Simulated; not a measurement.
# SrPt3Al2, PBEsol with spin-orbit coupling: a self-consistent calculation at fixed positions

Program: an electronic-structure code (development build), plane waves with its own PAW datasets. The cell is strained, with displaced atoms. It was generated, and needn't be a real material.

## Input

Lengths are in Å, energies in eV and positions fractional. Keys for the starting density, mixing and convergence are left out.

```yaml
crystal:
  lattice:
    - [5.670746, -0.063772, -0.039255]
    - [-2.890601, 4.792762, 0.022944]
    - [-0.026992, 0.002633, 3.910621]
  atoms:
    - { symbol: Sr, position: [0.080052, 0.060118, 0.963278] }
    - { symbol: Pt, position: [0.556863, 0.071713, 0.535328] }
    - { symbol: Pt, position: [0.472833, 0.464881, 0.496871] }
    - { symbol: Pt, position: [0.008066, 0.517464, 0.413146] }
    - { symbol: Al, position: [0.588779, 0.35155, 0.048601] }
    - { symbol: Al, position: [0.360006, 0.647301, 0.007003] }
kpoints:
  mp_grid: { grid: [4, 4, 5], shift: [0.5, 0.5, 0.5] }
magnetization:
  noncollinear: true
  spin_orbit: true
scf:
  occupations: { method: fermi_dirac, width: 0.0398 }
hamiltonian:
  pseudopotentials: { kind: paw_fr }
  xc: pbesol
basis:
  ecutwfc: 420
```

## Result

- Free energy: -41796.6232 eV per cell, -6966.1039 eV per atom (its zero depends on the PAW datasets)
- Energy extrapolated to zero smearing: -41796.6157 eV per cell
- Valence electrons: 70
- k-points at the start of the run: 40
- Spin: spinor wavefunctions, with every site's spin moment under 0.01 μB

Electrons near each atom are the smooth valence density's integral over a sphere (radii in Å: Sr 1.40, Pt 1.40, Al 1.40). The spheres may overlap, only waves up to 11 Å⁻¹ are summed, and the values aren't ionic charges.

| Atom | Electrons |
|---|---|
| Sr 1 | 8.28 |
| Pt 2 | 17.25 |
| Pt 3 | 17.60 |
| Pt 4 | 17.15 |
| Al 5 | 3.48 |
| Al 6 | 2.66 |

Long-wave Fourier components of the smooth valence density, as its integral over the cell times exp(-iG·r), in electrons:

| h k l | d, Å | Re | Im |
|---|---|---|---|
| 1 -1 0 | 4.921 | -7.88 | -3.95 |
| 1 0 0 | 4.823 | -9.73 | -1.95 |
| 0 1 0 | 4.760 | -11.0 | -10.6 |
| 0 0 1 | 3.910 | -29.3 | -3.31 |
| 1 -1 -1 | 3.080 | 13.8 | -2.63 |
| 1 0 -1 | 3.054 | 15.3 | 2.94 |
| 1 -1 1 | 3.043 | 13.3 | 5.68 |
| 0 1 1 | 3.023 | 15.8 | 13.6 |
| 1 0 1 | 3.021 | 14.0 | -10.4 |
| 0 1 -1 | 3.020 | 12.0 | -4.91 |
| 2 -1 0 | 2.835 | -6.72 | -6.27 |
| 1 -2 0 | 2.796 | -3.86 | 0.29 |
| 1 1 0 | 2.743 | -4.26 | 9.59 |
| 2 -2 0 | 2.460 | 29.0 | 0.85 |

This state isn't known to be the ground state.
